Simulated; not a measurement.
# C, PBE: a self-consistent calculation at fixed positions

Program: an electronic-structure code (development build), plane waves with its own PAW datasets. The system is an isolated atom, molecule or cluster in a periodic box.

## Input

Lengths are in Å, energies in eV and positions fractional. Keys for the starting density, mixing and convergence are left out.

```yaml
crystal:
  lattice:
    - [8.579795, 0.0, 0.0]
    - [0.0, 9.092116, 0.0]
    - [0.0, 0.0, 6.654228]
  atoms:
    - { symbol: C, position: [0.649569, 0.083258, 0.414597] }
kpoints:
  mp_grid: { grid: [1, 1, 1], shift: [0.0, 0.0, 0.0] }
magnetization:
  spin_polarized: false
scf:
  occupations: { method: fermi_dirac }
  lower_state_search: "off"
hamiltonian:
  pseudopotentials: { kind: paw }
  xc: pbe
basis:
  ecutwfc: 420
```

## Result

- Free energy: -242.0826 eV per cell, -242.0826 eV per atom (its zero depends on the PAW datasets)
- Energy extrapolated to zero smearing: -241.8917 eV per cell
- Valence electrons: 4
- k-points at the start of the run: 1
- Spin: not polarised

Electrons near each atom are the smooth valence density's integral over a sphere (radii in Å: C 1.06). The spheres may overlap, only waves up to 11 Å⁻¹ are summed, and the values aren't ionic charges.

| Atom | Electrons |
|---|---|
| C 1 | 2.86 |

Long-wave Fourier components of the smooth valence density, as its integral over the cell times exp(-iG·r), in electrons:

| h k l | d, Å | Re | Im |
|---|---|---|---|
| 0 1 0 | 9.092 | 3.20 | -1.85 |
| 1 0 0 | 8.580 | -2.16 | 2.96 |
| 0 0 1 | 6.654 | -2.98 | -1.77 |
| 1 1 0 | 6.240 | -0.36 | 3.37 |
| 1 -1 0 | 6.240 | -3.10 | 1.37 |
| 0 1 1 | 5.370 | -3.21 | -0.04 |
| 0 1 -1 | 5.370 | -1.57 | 2.80 |
| 1 0 1 | 5.258 | 2.93 | -1.25 |
| 1 0 -1 | 5.258 | 0.30 | -3.17 |
| 1 1 1 | 4.552 | 1.78 | -2.37 |
| 1 1 -1 | 4.552 | -1.23 | -2.69 |
| 1 -1 1 | 4.552 | 2.94 | 0.35 |
| 1 -1 -1 | 4.552 | 1.72 | -2.42 |
| 0 2 0 | 4.546 | 1.48 | -2.56 |

This state isn't known to be the ground state.
